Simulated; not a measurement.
# IrZr, BLYP: a self-consistent calculation at fixed positions

Program: an electronic-structure code (development build), plane waves with its own PAW datasets. The cell is a known structure type with other elements put in, then strained and with its atoms displaced. It was generated, and needn't be a real material.

## Input

Lengths are in Å, energies in eV and positions fractional. Keys for the starting density, mixing and convergence are left out.

```yaml
crystal:
  lattice:
    - [3.105967, 0.040561, -0.027466]
    - [0.040561, 3.012013, -0.054437]
    - [-0.027466, -0.054437, 3.141199]
  atoms:
    - { symbol: Ir, position: [0.492541, 0.473132, 0.475241] }
    - { symbol: Zr, position: [0.968063, 0.999572, 0.981135] }
kpoints:
  mp_grid: { grid: [6, 6, 6], shift: [0.0, 0.0, 0.0] }
magnetization:
  spin_polarized: false
scf:
  occupations: { method: fermi_dirac }
  lower_state_search: "off"
hamiltonian:
  pseudopotentials: { kind: paw }
  xc: blyp
basis:
  ecutwfc: 420
```

## Result

- Free energy: -16157.3868 eV per cell, -8078.6934 eV per atom (its zero depends on the PAW datasets)
- Energy extrapolated to zero smearing: -16157.3592 eV per cell
- Valence electrons: 29
- k-points at the start of the run: 112
- Spin: not polarised

Electrons near each atom are the smooth valence density's integral over a sphere (radii in Å: Ir 1.40, Zr 1.40). The spheres may overlap, only waves up to 11 Å⁻¹ are summed, and the values aren't ionic charges.

| Atom | Electrons |
|---|---|
| Ir 1 | 16.55 |
| Zr 2 | 10.75 |

Long-wave Fourier components of the smooth valence density, as its integral over the cell times exp(-iG·r), in electrons:

| h k l | d, Å | Re | Im |
|---|---|---|---|
| 0 0 1 | 3.139 | -4.06 | -0.88 |
| 1 0 0 | 3.105 | -4.23 | 0.78 |
| 0 1 0 | 3.010 | -3.91 | -1.70 |
| 1 0 -1 | 2.226 | 10.7 | -0.43 |
| 0 1 -1 | 2.212 | 10.6 | -0.35 |
| 1 1 0 | 2.190 | 10.2 | 2.19 |
| 1 0 1 | 2.189 | 10.1 | 2.51 |
| 0 1 1 | 2.136 | 9.64 | 2.48 |
| 1 -1 0 | 2.134 | 9.86 | -0.08 |
| 1 1 -1 | 1.828 | -2.11 | -0.06 |
| 1 -1 1 | 1.776 | -2.10 | 0.60 |
| 1 1 1 | 1.765 | -1.79 | -0.82 |
| 1 -1 -1 | 1.754 | -1.78 | 1.34 |
| 0 0 2 | 1.570 | 4.68 | 1.38 |

This state isn't known to be the ground state.
